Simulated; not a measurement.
# Cu2Ag2PtMn3N, PBE: a self-consistent calculation at fixed positions

Program: an electronic-structure code (development build), plane waves with its own PAW datasets. The cell is a stack of two films. It was generated, and needn't be a real material.

## Input

Lengths are in Å, energies in eV and positions fractional. Keys for the starting density, mixing and convergence are left out.

```yaml
crystal:
  lattice:
    - [3.553292, 0.011971, 0.007998]
    - [-0.011971, -3.544964, -0.035672]
    - [0.024079, 0.107389, 10.62558]
  atoms:
    - { symbol: Cu, position: [0.655183, 0.121843, 0.166481] }
    - { symbol: Cu, position: [0.694106, 0.066591, 0.391244] }
    - { symbol: Ag, position: [0.162759, 0.582048, 0.06311] }
    - { symbol: Ag, position: [0.156398, 0.625161, 0.286456] }
    - { symbol: Pt, position: [0.677832, 0.602829, 0.838627] }
    - { symbol: Mn, position: [0.672281, 0.125913, 0.591469] }
    - { symbol: Mn, position: [0.161936, 0.117725, 0.82578] }
    - { symbol: Mn, position: [0.173001, 0.585819, 0.600599] }
    - { symbol: "N", position: [0.17748, 0.127337, 0.606974] }
kpoints:
  mp_grid: { grid: [5, 5, 2], shift: [0.0, 0.0, 0.5] }
magnetization:
  spin_polarized: false
scf:
  occupations: { method: fermi_dirac, width: 0.0551 }
  lower_state_search: "off"
hamiltonian:
  pseudopotentials: { kind: paw }
  xc: pbe
basis:
  ecutwfc: 420
```

## Result

- Free energy: -53029.2461 eV per cell, -5892.1385 eV per atom (its zero depends on the PAW datasets)
- Energy extrapolated to zero smearing: -53029.1733 eV per cell
- Valence electrons: 144
- k-points at the start of the run: 25
- Spin: not polarised

Electrons near each atom are the smooth valence density's integral over a sphere (radii in Å: Cu 1.40, Ag 1.40, Pt 1.40, Mn 1.40, N 1.02). The spheres may overlap, only waves up to 11 Å⁻¹ are summed, and the values aren't ionic charges.

| Atom | Electrons |
|---|---|
| Cu 1 | 18.38 |
| Cu 2 | 18.64 |
| Ag 3 | 18.16 |
| Ag 4 | 18.17 |
| Pt 5 | 16.97 |
| Mn 6 | 15.80 |
| Mn 7 | 14.51 |
| Mn 8 | 15.70 |
| N 9 | 5.47 |

Long-wave Fourier components of the smooth valence density, as its integral over the cell times exp(-iG·r), in electrons:

| h k l | d, Å | Re | Im |
|---|---|---|---|
| 0 0 1 | 10.624 | -4.24 | -5.70 |
| 0 0 2 | 5.312 | -12.2 | -7.01 |
| 1 0 0 | 3.553 | 3.10 | 2.07 |
| 0 1 0 | 3.544 | 2.57 | -5.38 |
| 0 0 3 | 3.541 | -10.9 | 9.07 |
| 0 1 -1 | 3.383 | -18.2 | 13.1 |
| 1 0 1 | 3.374 | 9.68 | -6.85 |
| 1 0 -1 | 3.365 | -2.68 | -11.9 |
| 0 1 1 | 3.342 | -14.1 | 2.85 |
| 0 1 -2 | 2.976 | 4.55 | -6.54 |
| 1 0 2 | 2.959 | -10.7 | -0.95 |
| 1 0 -2 | 2.947 | 10.7 | 0.61 |
| 0 1 2 | 2.921 | -8.51 | 5.33 |
| 0 0 4 | 2.656 | -38.5 | -33.8 |

This state isn't known to be the ground state.
